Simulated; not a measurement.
# O8B4Br2La2, PBE: a self-consistent calculation at fixed positions

Program: an electronic-structure code (development build), plane waves with its own PAW datasets. The cell is a known structure type with other elements put in, then strained and with its atoms displaced. It was generated, and needn't be a real material.

## Input

Lengths are in Å, energies in eV and positions fractional. Keys for the starting density, mixing and convergence are left out.

```yaml
crystal:
  lattice:
    - [4.348683, -0.071564, 0.03569]
    - [1.98223, 6.29484, -0.136771]
    - [0.160785, 0.956118, 8.278296]
  atoms:
    - { symbol: O, position: [0.513646, 0.615222, 0.170259] }
    - { symbol: O, position: [0.464326, 0.362982, 0.820527] }
    - { symbol: B, position: [0.444003, 0.422408, 0.190314] }
    - { symbol: B, position: [0.601827, 0.584021, 0.797495] }
    - { symbol: O, position: [0.632087, 0.246117, 0.205294] }
    - { symbol: O, position: [0.351011, 0.76048, 0.798832] }
    - { symbol: B, position: [0.820913, 0.639944, 0.1331] }
    - { symbol: B, position: [0.166479, 0.368392, 0.850619] }
    - { symbol: O, position: [0.073123, 0.461683, 0.18256] }
    - { symbol: O, position: [0.893536, 0.550693, 0.830456] }
    - { symbol: O, position: [0.823036, 0.873746, 0.084762] }
    - { symbol: O, position: [0.140436, 0.191177, 0.920941] }
    - { symbol: Br, position: [0.840226, 0.811439, 0.45125] }
    - { symbol: Br, position: [0.152291, 0.217509, 0.542296] }
    - { symbol: La, position: [0.241322, 0.013273, 0.212644] }
    - { symbol: La, position: [0.795561, 0.98918, 0.779208] }
kpoints:
  mp_grid: { grid: [4, 3, 2], shift: [0.5, 0.0, 0.0] }
magnetization:
  spin_polarized: false
scf:
  occupations: { method: fermi_dirac, width: 0.0218 }
  lower_state_search: "off"
hamiltonian:
  pseudopotentials: { kind: paw }
  xc: pbe
basis:
  ecutwfc: 420
```

## Result

- Free energy: -23248.8509 eV per cell, -1453.0532 eV per atom (its zero depends on the PAW datasets)
- Energy extrapolated to zero smearing: -23248.8509 eV per cell
- Valence electrons: 96
- k-points at the start of the run: 12
- Spin: not polarised

Electrons near each atom are the smooth valence density's integral over a sphere (radii in Å: O 0.95, B 1.15, Br 1.40, La 1.40). The spheres may overlap, only waves up to 11 Å⁻¹ are summed, and the values aren't ionic charges.

| Atom | Electrons |
|---|---|
| O 1 | 6.02 |
| O 2 | 5.95 |
| B 3 | 5.49 |
| B 4 | 5.10 |
| O 5 | 5.99 |
| O 6 | 5.85 |
| B 7 | 4.44 |
| B 8 | 5.83 |
| O 9 | 5.90 |
| O 10 | 6.11 |
| O 11 | 5.71 |
| O 12 | 5.94 |
| Br 13 | 6.16 |
| Br 14 | 6.14 |
| La 15 | 8.06 |
| La 16 | 8.08 |

Long-wave Fourier components of the smooth valence density, as its integral over the cell times exp(-iG·r), in electrons:

| h k l | d, Å | Re | Im |
|---|---|---|---|
| 0 0 1 | 8.297 | 20.7 | -0.21 |
| 0 1 0 | 6.302 | 0.61 | -1.76 |
| 0 1 1 | 5.255 | -5.39 | -0.89 |
| 0 1 -1 | 4.812 | -5.84 | 0.03 |
| 1 0 0 | 4.170 | 3.13 | 0.83 |
| 0 0 2 | 4.149 | -22.5 | -0.32 |
| 1 1 0 | 4.045 | -6.25 | 0.75 |
| 1 0 -1 | 3.728 | -2.45 | -1.15 |
| 1 0 1 | 3.724 | -1.13 | 1.96 |
| 1 1 1 | 3.720 | 0.15 | -0.57 |
| 0 1 2 | 3.620 | 8.78 | -1.36 |
| 1 1 -1 | 3.557 | 0.77 | -0.65 |
| 0 1 -2 | 3.329 | 4.78 | 0.79 |
| 0 2 0 | 3.151 | -0.94 | 2.12 |

This state isn't known to be the ground state.
